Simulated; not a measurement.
# Au4Eu2Si4, r2SCAN +U: a self-consistent calculation at fixed positions

Program: an electronic-structure code (development build), plane waves with its own PAW datasets. The cell matches entry 1510396 of the Crystallography Open Database, at 0.987 times its volume per atom.

## Input

Lengths are in Å, energies in eV and positions fractional. Keys for the starting density, mixing and convergence are left out.

```yaml
crystal:
  lattice:
    - [0.0, 0.0, 10.064388]
    - [-4.33236564, 4.33236564, 0.0]
    - [2.16618282, 2.16618282, -5.032194]
  atoms:
    - { symbol: Au, position: [0.0, 0.75, 0.5] }
    - { symbol: Au, position: [0.5, 0.25, 0.5] }
    - { symbol: Au, position: [0.0, 0.25, 0.5] }
    - { symbol: Au, position: [0.5, 0.75, 0.5] }
    - { symbol: Eu, position: [0.0, 0.0, 0.0], spin: 7.0 }
    - { symbol: Eu, position: [0.5, 0.5, 0.0], spin: -7.0 }
    - { symbol: Si, position: [0.39, 0.0, 0.0] }
    - { symbol: Si, position: [0.89, 0.5, 0.0] }
    - { symbol: Si, position: [0.11, 0.5, 0.0] }
    - { symbol: Si, position: [0.61, 0.0, 0.0] }
kpoints:
  mp_grid: { grid: [4, 3, 6], shift: [0.5, 0.0, 0.0] }
magnetization:
  spin_polarized: true
scf:
  occupations: { method: fermi_dirac, width: 0.0238 }
hamiltonian:
  pseudopotentials: { kind: paw }
  xc: r2scan
  hubbard:
    projectors: all-electron-ortho-atomic
    sites: [{ species: Eu, l: f, u_eff: 5.71 }]
basis:
  ecutwfc: 500
```

## Result

- Free energy: -72775.4976 eV per cell, -7277.5498 eV per atom (its zero depends on the PAW datasets)
- Energy extrapolated to zero smearing: -72775.4945 eV per cell
- Valence electrons: 126
- k-points at the start of the run: 24
- Spin: collinear
- Total spin moment of the cell: about 0.0 μB

Electrons near each atom are the smooth valence density's integral over a sphere (radii in Å: Au 1.40, Eu 1.40, Si 1.40). The spheres may overlap, only waves up to 11 Å⁻¹ are summed, and the values aren't ionic charges. The spin moments are the program's own, from other spheres that don't overlap.

| Atom | Electrons | Spin moment, μB |
|---|---|---|
| Au 1 | 18.02 | 0.00 |
| Au 2 | 18.02 | 0.00 |
| Au 3 | 18.02 | 0.00 |
| Au 4 | 18.02 | 0.00 |
| Eu 5 | 14.90 | 6.93 |
| Eu 6 | 14.90 | -6.93 |
| Si 7 | 3.61 | 0.00 |
| Si 8 | 3.61 | 0.00 |
| Si 9 | 3.61 | 0.00 |
| Si 10 | 3.61 | 0.00 |

Long-wave Fourier components of the smooth valence density, as its integral over the cell times exp(-iG·r), in electrons:

| h k l | d, Å | Re | Im |
|---|---|---|---|
| 2 0 -1 | 5.032 | -34.2 | 0.00 |
| 1 1 0 | 3.979 | 18.0 | 0.00 |
| 1 1 -1 | 3.979 | 18.0 | 0.00 |
| 1 -1 0 | 3.979 | 18.0 | 0.00 |
| 1 -1 -1 | 3.979 | 18.0 | 0.00 |
| 0 0 1 | 3.063 | -23.4 | 0.00 |
| 0 2 0 | 3.063 | -23.4 | 0.00 |
| 3 1 -2 | 2.652 | 18.6 | 0.00 |
| 3 1 -1 | 2.652 | 18.6 | 0.00 |
| 3 -1 -2 | 2.652 | 18.6 | 0.00 |
| 3 -1 -1 | 2.652 | 18.6 | 0.00 |
| 2 0 0 | 2.617 | 58.7 | 0.00 |
| 2 0 -2 | 2.617 | 58.6 | 0.00 |
| 2 2 -1 | 2.617 | 58.7 | 0.00 |

This state isn't known to be the ground state.
